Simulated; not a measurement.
# Ge2Ni2Pr, PBE: a self-consistent calculation at fixed positions

Program: an electronic-structure code (development build), plane waves with its own PAW datasets. The cell is disordered. It was generated, and needn't be a real material.

## Input

Lengths are in Å, energies in eV and positions fractional. Keys for the starting density, mixing and convergence are left out.

```yaml
crystal:
  lattice:
    - [5.324197, -0.152599, -0.089299]
    - [0.032608, 4.205348, 0.859464]
    - [0.248059, -0.592368, 3.965262]
  atoms:
    - { symbol: Ge, position: [0.232136, 0.604157, 0.073798] }
    - { symbol: Ge, position: [0.563903, 0.669191, 0.654604] }
    - { symbol: Ni, position: [0.36876, 0.157886, 0.771141] }
    - { symbol: Ni, position: [0.992769, 0.504538, 0.593641] }
    - { symbol: Pr, position: [0.829829, 0.044609, 0.125237] }
kpoints:
  mp_grid: { grid: [4, 4, 5], shift: [0.0, 0.5, 0.0] }
magnetization:
  spin_polarized: false
scf:
  occupations: { method: gaussian, width: 0.107 }
  lower_state_search: "off"
hamiltonian:
  pseudopotentials: { kind: paw }
  xc: pbe
basis:
  ecutwfc: 420
```

## Result

- Free energy: -27204.6452 eV per cell, -5440.9290 eV per atom (its zero depends on the PAW datasets)
- Energy extrapolated to zero smearing: -27204.5933 eV per cell
- Valence electrons: 77
- k-points at the start of the run: 40
- Spin: not polarised

Electrons near each atom are the smooth valence density's integral over a sphere (radii in Å: Ge 1.40, Ni 1.38, Pr 1.40). The spheres may overlap, only waves up to 11 Å⁻¹ are summed, and the values aren't ionic charges.

| Atom | Electrons |
|---|---|
| Ge 1 | 13.15 |
| Ge 2 | 13.20 |
| Ni 3 | 17.65 |
| Ni 4 | 17.71 |
| Pr 5 | 10.43 |

Long-wave Fourier components of the smooth valence density, as its integral over the cell times exp(-iG·r), in electrons:

| h k l | d, Å | Re | Im |
|---|---|---|---|
| 1 0 0 | 5.319 | 0.01 | -10.2 |
| 0 1 0 | 4.285 | -13.7 | 2.07 |
| 0 0 1 | 4.006 | -1.49 | 22.3 |
| 1 -1 0 | 3.381 | -8.41 | 5.05 |
| 1 1 0 | 3.294 | -17.6 | 5.21 |
| 1 0 1 | 3.281 | 1.41 | -21.4 |
| 1 0 -1 | 3.125 | -10.4 | 2.43 |
| 0 1 1 | 3.010 | 17.6 | -6.88 |
| 0 1 -1 | 2.849 | 5.80 | 1.78 |
| 2 0 0 | 2.659 | 6.76 | 9.29 |
| 1 1 1 | 2.642 | 25.8 | -8.40 |
| 1 -1 -1 | 2.598 | -11.9 | 0.92 |
| 1 -1 1 | 2.570 | 16.0 | 8.58 |
| 1 1 -1 | 2.457 | 3.61 | 35.5 |

This state isn't known to be the ground state.
